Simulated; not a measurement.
# PrAl2Si2, r2SCAN: a self-consistent calculation at fixed positions

Program: an electronic-structure code (development build), plane waves with its own PAW datasets. The cell is a known structure type with other elements put in, then strained and with its atoms displaced. It was generated, and needn't be a real material.

## Input

Lengths are in Å, energies in eV and positions fractional. Keys for the starting density, mixing and convergence are left out.

```yaml
crystal:
  lattice:
    - [1.918352, 3.541527, 0.079952]
    - [-2.146835, 3.673442, 0.155763]
    - [-0.131155, 0.23544, 7.179866]
  atoms:
    - { symbol: Pr, position: [0.011103, 0.013122, 4.8e-05] }
    - { symbol: Al, position: [0.325046, 0.324927, 0.63712] }
    - { symbol: Al, position: [0.684398, 0.653694, 0.368823] }
    - { symbol: Si, position: [0.333938, 0.331129, 0.275] }
    - { symbol: Si, position: [0.676176, 0.662874, 0.745918] }
kpoints:
  mp_grid: { grid: [5, 5, 3], shift: [0.5, 0.5, 0.5] }
magnetization:
  spin_polarized: false
scf:
  occupations: { method: fermi_dirac }
  lower_state_search: standard
hamiltonian:
  pseudopotentials: { kind: paw }
  xc: r2scan
basis:
  ecutwfc: 500
```

## Result

- Free energy: -9308.1297 eV per cell, -1861.6259 eV per atom (its zero depends on the PAW datasets)
- Energy extrapolated to zero smearing: -9307.9683 eV per cell
- Valence electrons: 27
- k-points at the start of the run: 38
- Spin: not polarised

Electrons near each atom are the smooth valence density's integral over a sphere (radii in Å: Pr 1.40, Al 1.40, Si 1.40). The spheres may overlap, only waves up to 11 Å⁻¹ are summed, and the values aren't ionic charges.

| Atom | Electrons |
|---|---|
| Pr 1 | 10.43 |
| Al 2 | 2.18 |
| Al 3 | 2.18 |
| Si 4 | 3.55 |
| Si 5 | 3.54 |

Long-wave Fourier components of the smooth valence density, as its integral over the cell times exp(-iG·r), in electrons:

| h k l | d, Å | Re | Im |
|---|---|---|---|
| 0 0 1 | 7.165 | 7.35 | 0.10 |
| 0 1 0 | 3.632 | 4.27 | -0.69 |
| 1 1 0 | 3.596 | 4.07 | -1.09 |
| 0 0 2 | 3.583 | 3.38 | 0.47 |
| 1 0 0 | 3.443 | 4.48 | -0.40 |
| 0 1 1 | 3.324 | 5.37 | -0.34 |
| 1 1 1 | 3.300 | 8.52 | -1.19 |
| 0 1 -1 | 3.161 | 7.86 | -0.34 |
| 1 1 -1 | 3.135 | 4.94 | -0.97 |
| 1 0 1 | 3.106 | 4.80 | -0.25 |
| 1 0 -1 | 3.101 | 7.55 | -0.32 |
| 0 1 2 | 2.634 | 5.16 | -0.50 |
| 1 1 2 | 2.623 | 5.35 | -0.73 |
| 1 0 2 | 2.485 | 4.53 | -0.38 |

This state isn't known to be the ground state.
